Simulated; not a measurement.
# O6B2Ba6As2, PBE: a self-consistent calculation at fixed positions

Program: an electronic-structure code (development build), plane waves with its own PAW datasets. The cell is a known structure type with other elements put in, at an estimated volume. It was generated, and needn't be a real material. It carries a charge of +2 e.

## Input

Lengths are in Å, energies in eV and positions fractional. Keys for the starting density, mixing and convergence are left out.

```yaml
crystal:
  lattice:
    - [2.803294, 4.855445, 0.0]
    - [-2.803294, 4.855445, 0.0]
    - [0.0, 0.0, 13.762736]
  atoms:
    - { symbol: O, position: [0.5198, 0.5198, 0.25] }
    - { symbol: O, position: [0.4802, 0.0396, 0.75] }
    - { symbol: O, position: [0.9604, 0.5198, 0.25] }
    - { symbol: O, position: [0.4802, 0.4802, 0.75] }
    - { symbol: O, position: [0.5198, 0.9604, 0.25] }
    - { symbol: O, position: [0.0396, 0.4802, 0.75] }
    - { symbol: B, position: [0.3333, 0.3334, 0.75] }
    - { symbol: B, position: [0.6666, 0.6667, 0.25] }
    - { symbol: Ba, position: [0.3333, 0.3334, 0.09766] }
    - { symbol: Ba, position: [0.6666, 0.6667, 0.59766] }
    - { symbol: Ba, position: [0.3333, 0.3334, 0.40234] }
    - { symbol: Ba, position: [0.6667, 0.6667, 0.90234] }
    - { symbol: Ba, position: [0.0, 0.0, 0.25] }
    - { symbol: Ba, position: [0.0, 0.0, 0.75] }
    - { symbol: As, position: [0.0, 0.0, 0.0] }
    - { symbol: As, position: [0.0, 0.0, 0.5] }
kpoints:
  mp_grid: { grid: [4, 4, 2], shift: [0.0, 0.0, 0.5] }
magnetization:
  spin_polarized: false
scf:
  occupations: { method: fermi_dirac, width: 0.0202 }
  lower_state_search: "off"
hamiltonian:
  pseudopotentials: { kind: paw }
  xc: pbe
total_charge: 2
basis:
  ecutwfc: 420
```

## Result

- Free energy: -49162.1932 eV per cell, -3072.6371 eV per atom (its zero depends on the PAW datasets)
- Energy extrapolated to zero smearing: -49162.1803 eV per cell
- Valence electrons: 130
- k-points at the start of the run: 16
- Spin: not polarised

Electrons near each atom are the smooth valence density's integral over a sphere (radii in Å: O 0.95, B 1.15, Ba 1.40, As 1.40). The spheres may overlap, only waves up to 11 Å⁻¹ are summed, and the values aren't ionic charges.

| Atom | Electrons |
|---|---|
| O 1 | 5.78 |
| O 2 | 5.78 |
| O 3 | 5.78 |
| O 4 | 5.78 |
| O 5 | 5.78 |
| O 6 | 5.78 |
| B 7 | 4.74 |
| B 8 | 4.74 |
| Ba 9 | 7.30 |
| Ba 10 | 7.30 |
| Ba 11 | 7.30 |
| Ba 12 | 7.30 |
| Ba 13 | 7.36 |
| Ba 14 | 7.36 |
| As 15 | 13.85 |
| As 16 | 13.85 |

Long-wave Fourier components of the smooth valence density, as the integral over the cell of the density times exp(-iG·r), in electrons:

| h k l | d, Å | Re | Im |
|---|---|---|---|
| 0 0 2 | 6.881 | -17.4 | 0.00 |
| 0 1 0 | 4.855 | 12.4 | 0.00 |
| 1 0 0 | 4.855 | 12.4 | 0.00 |
| 1 1 0 | 4.855 | 12.4 | 0.00 |
| 1 0 1 | 4.579 | -3.23 | 0.00 |
| 1 0 -1 | 4.579 | 3.24 | 0.00 |
| 0 1 1 | 4.579 | -3.23 | 0.00 |
| 0 1 -1 | 4.579 | 3.23 | 0.00 |
| 1 1 1 | 4.579 | 3.23 | 0.00 |
| 1 1 -1 | 4.579 | -3.24 | 0.00 |
| 1 0 2 | 3.967 | 22.2 | 0.00 |
| 1 0 -2 | 3.967 | 22.2 | 0.00 |
| 0 1 2 | 3.967 | 22.2 | 0.00 |
| 0 1 -2 | 3.967 | 22.2 | 0.00 |

This state isn't known to be the ground state.
